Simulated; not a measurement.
# F6Cs2Mn2SBeO4, a composed functional: a self-consistent calculation at fixed positions

Program: an electronic-structure code (development build), plane waves with its own PAW datasets. The cell is a stack of two films. It was generated, and needn't be a real material.

## Input

Lengths are in Å, energies in eV and positions fractional. Keys for the starting density, mixing and convergence are left out.

```yaml
crystal:
  lattice:
    - [4.417454, -0.012597, -0.139714]
    - [-0.012597, 4.23868, -0.016126]
    - [-0.393526, -0.045422, 12.589354]
  atoms:
    - { symbol: F, position: [0.294545, 0.183253, 0.084343] }
    - { symbol: F, position: [0.279562, 0.16425, 0.431232] }
    - { symbol: F, position: [0.785981, 0.699607, 0.091407] }
    - { symbol: F, position: [0.758355, 0.642516, 0.420492] }
    - { symbol: F, position: [0.792825, 0.186733, 0.251362] }
    - { symbol: F, position: [0.754344, 0.188266, 0.59412] }
    - { symbol: Cs, position: [0.332389, 0.679668, 0.260269] }
    - { symbol: Cs, position: [0.307945, 0.692411, 0.605659] }
    - { symbol: Mn, position: [0.792193, 0.190433, 0.086494], spin: -1.0 }
    - { symbol: Mn, position: [0.790396, 0.206189, 0.411919], spin: 1.0 }
    - { symbol: S, position: [0.609346, 0.587456, 0.954545] }
    - { symbol: Be, position: [0.110519, 0.541882, 0.807367] }
    - { symbol: O, position: [0.844271, 0.410688, 0.87085] }
    - { symbol: O, position: [0.168819, 0.287963, 0.73266] }
    - { symbol: O, position: [0.395151, 0.654408, 0.863318] }
    - { symbol: O, position: [0.970936, 0.798735, 0.738386] }
kpoints:
  mp_grid: { grid: [4, 4, 2], shift: [0.0, 0.0, 0.5] }
magnetization:
  spin_polarized: true
scf:
  occupations: { method: fermi_dirac }
  lower_state_search: "off"
hamiltonian:
  pseudopotentials: { kind: paw }
  xc: { exchange: { rpw86: 0.46, b88: 0.54 }, correlation: pbe }
basis:
  ecutwfc: 420
```

## Result

- Free energy: -27401.8354 eV per cell, -1712.6147 eV per atom (its zero depends on the PAW datasets)
- Valence electrons: 122
- Spin: collinear
- Total spin moment of the cell: about -2.0 μB

Electrons near each atom are the smooth valence density's integral over a sphere (radii in Å: F 0.96, Cs 1.40, Mn 1.40, S 1.32, Be 1.31, O 0.95). The spheres may overlap, only waves up to 11 Å⁻¹ are summed, and the values aren't ionic charges. The spin moments are the program's own, from other spheres that don't overlap.

| Atom | Electrons | Spin moment, μB |
|---|---|---|
| F 1 | 6.68 | -0.06 |
| F 2 | 6.68 | 0.06 |
| F 3 | 6.77 | -0.02 |
| F 4 | 6.74 | 0.07 |
| F 5 | 6.74 | 0.00 |
| F 6 | 6.61 | -0.09 |
| Cs 7 | 6.74 | 0.00 |
| Cs 8 | 6.76 | -0.11 |
| Mn 9 | 14.05 | -3.95 |
| Mn 10 | 14.22 | 3.71 |
| S 11 | 6.98 | 0.07 |
| Be 12 | 6.60 | 0.01 |
| O 13 | 5.72 | 0.01 |
| O 14 | 5.48 | -0.76 |
| O 15 | 6.02 | 0.05 |
| O 16 | 5.46 | -0.82 |

Long-wave Fourier components of the smooth valence density, as its integral over the cell times exp(-iG·r), in electrons:

| h k l | d, Å | Re | Im |
|---|---|---|---|
| 0 0 1 | 12.570 | -0.60 | -10.9 |
| 0 0 2 | 6.285 | 7.69 | -0.32 |
| 1 0 0 | 4.411 | 6.74 | 25.9 |
| 1 0 -1 | 4.246 | -18.3 | -1.49 |
| 0 1 0 | 4.239 | -2.62 | -22.0 |
| 0 0 3 | 4.190 | -2.42 | -28.1 |
| 1 0 1 | 4.083 | 14.5 | 5.34 |
| 0 1 -1 | 4.026 | 7.50 | 15.1 |
| 0 1 1 | 4.007 | -20.5 | -5.56 |
| 1 0 -2 | 3.722 | -6.37 | 16.4 |
| 0 1 -2 | 3.527 | 5.98 | 2.29 |
| 1 0 2 | 3.508 | -7.73 | 10.7 |
| 0 1 2 | 3.502 | -1.62 | -21.0 |
| 0 0 4 | 3.143 | -19.5 | -2.00 |

This state isn't known to be the ground state.
